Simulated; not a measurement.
# Ni2H2Cu, PBE: a self-consistent calculation at fixed positions

Program: an electronic-structure code (development build), plane waves with its own PAW datasets. The cell is a known structure type with other elements put in, then strained and with its atoms displaced. It was generated, and needn't be a real material.

## Input

Lengths are in Å, energies in eV and positions fractional. Keys for the starting density, mixing and convergence are left out.

```yaml
crystal:
  lattice:
    - [3.535051, -0.00553, -0.013064]
    - [-1.772315, 3.064169, 0.002658]
    - [-0.013337, -0.004567, 3.617428]
  atoms:
    - { symbol: Ni, position: [0.304634, 0.648086, 0.492729] }
    - { symbol: Ni, position: [0.657903, 0.334274, 0.504374] }
    - { symbol: H, position: [0.668537, 0.327517, 0.006803] }
    - { symbol: H, position: [0.347049, 0.691079, 0.995756] }
    - { symbol: Cu, position: [0.98784, 0.972145, 0.988611] }
kpoints:
  mp_grid: { grid: [6, 6, 5], shift: [0.0, 0.5, 0.5] }
magnetization:
  spin_polarized: false
scf:
  occupations: { method: fermi_dirac }
  lower_state_search: "off"
hamiltonian:
  pseudopotentials: { kind: paw }
  xc: pbe
basis:
  ecutwfc: 420
```

## Result

- Free energy: -18333.2482 eV per cell, -3666.6496 eV per atom (its zero depends on the PAW datasets)
- Energy extrapolated to zero smearing: -18333.2069 eV per cell
- Valence electrons: 57
- k-points at the start of the run: 90
- Spin: not polarised

Electrons near each atom are the smooth valence density's integral over a sphere (radii in Å: Ni 1.38, H 0.66, Cu 1.40). The spheres may overlap, only waves up to 11 Å⁻¹ are summed, and the values aren't ionic charges.

| Atom | Electrons |
|---|---|
| Ni 1 | 18.60 |
| Ni 2 | 18.61 |
| H 3 | 0.62 |
| H 4 | 0.62 |
| Cu 5 | 18.59 |

Long-wave Fourier components of the smooth valence density, as its integral over the cell times exp(-iG·r), in electrons:

| h k l | d, Å | Re | Im |
|---|---|---|---|
| 0 0 1 | 3.617 | -12.4 | 0.84 |
| 1 -1 0 | 3.066 | 0.18 | -2.32 |
| 0 1 0 | 3.061 | -1.21 | 1.76 |
| 1 0 0 | 3.057 | 1.84 | -0.28 |
| 1 -1 -1 | 2.345 | 23.1 | -1.59 |
| 1 0 -1 | 2.344 | 23.3 | 1.30 |
| 0 1 -1 | 2.340 | 24.5 | 1.91 |
| 0 1 1 | 2.334 | 25.5 | 4.02 |
| 1 -1 1 | 2.333 | 24.6 | 0.55 |
| 1 0 1 | 2.326 | 21.6 | 3.12 |
| 0 0 2 | 1.809 | 30.0 | 1.82 |
| 1 -2 0 | 1.770 | 29.2 | -2.60 |
| 2 -1 0 | 1.768 | 29.3 | 3.09 |
| 1 1 0 | 1.765 | 28.8 | 5.67 |

This state isn't known to be the ground state.
